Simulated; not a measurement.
# O4In2Li2, BLYP: a self-consistent calculation at fixed positions

Program: an electronic-structure code (development build), plane waves with its own PAW datasets. The cell is a crystal's, with a point defect. It was generated, and needn't be a real material. It carries a charge of -1 e.

## Input

Lengths are in Å, energies in eV and positions fractional. Keys for the starting density, mixing and convergence are left out.

```yaml
crystal:
  lattice:
    - [-0.022494, 4.518726, 0.034988]
    - [4.516139, -0.022494, 0.025385]
    - [2.219722, 2.210762, -4.724831]
  atoms:
    - { symbol: O, position: [0.023437, 0.021535, 0.003012] }
    - { symbol: In, position: [0.772092, 0.271835, 0.531268] }
    - { symbol: Li, position: [0.50216, 0.514206, 0.004353] }
    - { symbol: Li, position: [0.163276, 0.728228, 0.544544] }
    - { symbol: O, position: [0.221482, 0.207377, 0.490477] }
    - { symbol: In, position: [0.998686, 0.44585, 0.963142] }
    - { symbol: O, position: [0.556709, 0.014766, 0.016729] }
    - { symbol: O, position: [0.784089, 0.732287, 0.495819] }
kpoints:
  mp_grid: { grid: [5, 5, 4], shift: [0.0, 0.0, 0.5] }
magnetization:
  spin_polarized: false
scf:
  occupations: { method: fermi_dirac }
  lower_state_search: "off"
hamiltonian:
  pseudopotentials: { kind: paw }
  xc: blyp
total_charge: -1
basis:
  ecutwfc: 420
```

## Result

- Free energy: -13899.1115 eV per cell, -1737.3889 eV per atom (its zero depends on the PAW datasets)
- Energy extrapolated to zero smearing: -13899.0756 eV per cell
- Valence electrons: 57
- k-points at the start of the run: 50
- Spin: not polarised

Electrons near each atom are the smooth valence density's integral over a sphere (radii in Å: O 0.95, In 1.40, Li 1.40). The spheres may overlap, only waves up to 11 Å⁻¹ are summed, and the values aren't ionic charges.

| Atom | Electrons |
|---|---|
| O 1 | 5.61 |
| In 2 | 11.81 |
| Li 3 | 3.20 |
| Li 4 | 3.91 |
| O 5 | 5.66 |
| In 6 | 12.15 |
| O 7 | 5.49 |
| O 8 | 5.66 |

Long-wave Fourier components of the smooth valence density, as the integral over the cell of the density times exp(-iG·r), in electrons:

| h k l | d, Å | Re | Im |
|---|---|---|---|
| 0 0 1 | 4.754 | -0.05 | 3.68 |
| 1 0 0 | 4.106 | 12.0 | 8.46 |
| 0 1 0 | 4.097 | -1.41 | -10.9 |
| 0 1 1 | 4.061 | 1.90 | -0.15 |
| 1 0 1 | 4.056 | 1.55 | -2.90 |
| 1 -1 0 | 3.210 | -5.97 | 0.97 |
| 1 1 1 | 3.178 | -4.28 | 1.28 |
| 1 1 0 | 2.666 | -4.51 | -3.96 |
| 1 -1 -1 | 2.664 | -4.06 | 8.83 |
| 1 -1 1 | 2.657 | -4.48 | 2.25 |
| 1 1 2 | 2.619 | -2.89 | -9.75 |
| 1 0 -1 | 2.614 | 2.51 | -6.41 |
| 0 1 -1 | 2.608 | -0.39 | 4.03 |
| 0 1 2 | 2.580 | -0.22 | -10.1 |

This state isn't known to be the ground state.
